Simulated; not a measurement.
# Li10Tb2, r2SCAN: a self-consistent calculation at fixed positions

Program: an electronic-structure code (development build), plane waves with its own PAW datasets. The cell is a known structure type with other elements put in, at an estimated volume. It was generated, and needn't be a real material.

## Input

Lengths are in Å, energies in eV and positions fractional. Keys for the starting density, mixing and convergence are left out.

```yaml
crystal:
  lattice:
    - [2.51880124, 4.36269617, 0.0]
    - [-2.51880124, 4.36269617, 4.05141082]
    - [5.03760248, 0.0, 4.05141082]
  atoms:
    - { symbol: Li, position: [0.0, 0.0, 0.5] }
    - { symbol: Li, position: [0.5, 0.5, 0.0] }
    - { symbol: Li, position: [0.25, 0.25, 0.25] }
    - { symbol: Li, position: [0.75, 0.75, 0.75] }
    - { symbol: Li, position: [0.0, 0.5, 0.0] }
    - { symbol: Li, position: [0.5, 0.0, 0.5] }
    - { symbol: Li, position: [0.0, 0.6667, 0.3333] }
    - { symbol: Li, position: [0.5, 0.1667, 0.8333] }
    - { symbol: Li, position: [0.49995, 0.83335, 0.16665] }
    - { symbol: Li, position: [0.99995, 0.33335, 0.66665] }
    - { symbol: Tb, position: [0.0, 0.0, 0.0], spin: 6.0 }
    - { symbol: Tb, position: [0.5, 0.5, 0.5], spin: 6.0 }
kpoints:
  mp_grid: { grid: [4, 3, 3], shift: [0.0, 0.0, 0.0] }
magnetization:
  spin_polarized: true
scf:
  occupations: { method: cold, width: 0.2868 }
hamiltonian:
  pseudopotentials: { kind: paw }
  xc: r2scan
basis:
  ecutwfc: 500
```

## Result

- Free energy: -21960.3052 eV per cell, -1830.0254 eV per atom (its zero depends on the PAW datasets)
- Energy extrapolated to zero smearing: -21960.3038 eV per cell
- Valence electrons: 68
- k-points at the start of the run: 19 (the crystal's symmetry wasn't imposed)
- Spin: collinear
- Total spin moment of the cell: about 16.2 μB

Electrons near each atom are the smooth valence density's integral over a sphere (radii in Å: Li 1.40, Tb 1.40). The spheres may overlap, only waves up to 11 Å⁻¹ are summed, and the values aren't ionic charges. The spin moments are the program's own, from other spheres that don't overlap.

| Atom | Electrons | Spin moment, μB |
|---|---|---|
| Li 1 | 2.95 | 0.03 |
| Li 2 | 2.95 | 0.03 |
| Li 3 | 2.95 | 0.02 |
| Li 4 | 2.95 | 0.02 |
| Li 5 | 2.96 | 0.03 |
| Li 6 | 2.95 | 0.03 |
| Li 7 | 3.01 | 0.09 |
| Li 8 | 3.01 | 0.09 |
| Li 9 | 3.01 | 0.09 |
| Li 10 | 3.01 | 0.09 |
| Tb 11 | 16.76 | 6.50 |
| Tb 12 | 16.76 | 6.50 |

Long-wave Fourier components of the smooth valence density, as its integral over the cell times exp(-iG·r), in electrons:

| h k l | d, Å | Re | Im |
|---|---|---|---|
| 1 1 0 | 4.363 | 19.7 | 0.00 |
| 0 1 -1 | 4.363 | 19.7 | 0.00 |
| 1 0 1 | 4.363 | 19.7 | 0.00 |
| 0 1 1 | 4.051 | 23.4 | 0.00 |
| 1 2 1 | 2.969 | 22.7 | 0.00 |
| 1 0 -1 | 2.969 | 22.7 | 0.00 |
| 0 0 2 | 2.969 | 22.7 | 0.00 |
| 0 2 0 | 2.969 | 22.7 | 0.00 |
| 1 1 2 | 2.969 | 22.7 | 0.00 |
| 1 -1 0 | 2.969 | 22.7 | 0.00 |
| 1 2 -1 | 2.519 | 23.0 | 0.00 |
| 2 1 1 | 2.519 | 23.0 | 0.00 |
| 1 -1 2 | 2.519 | 23.0 | 0.00 |
| 2 2 0 | 2.181 | 23.3 | 0.00 |

This state isn't known to be the ground state. An open f shell has many self-consistent states, and a run often ends in a higher one.
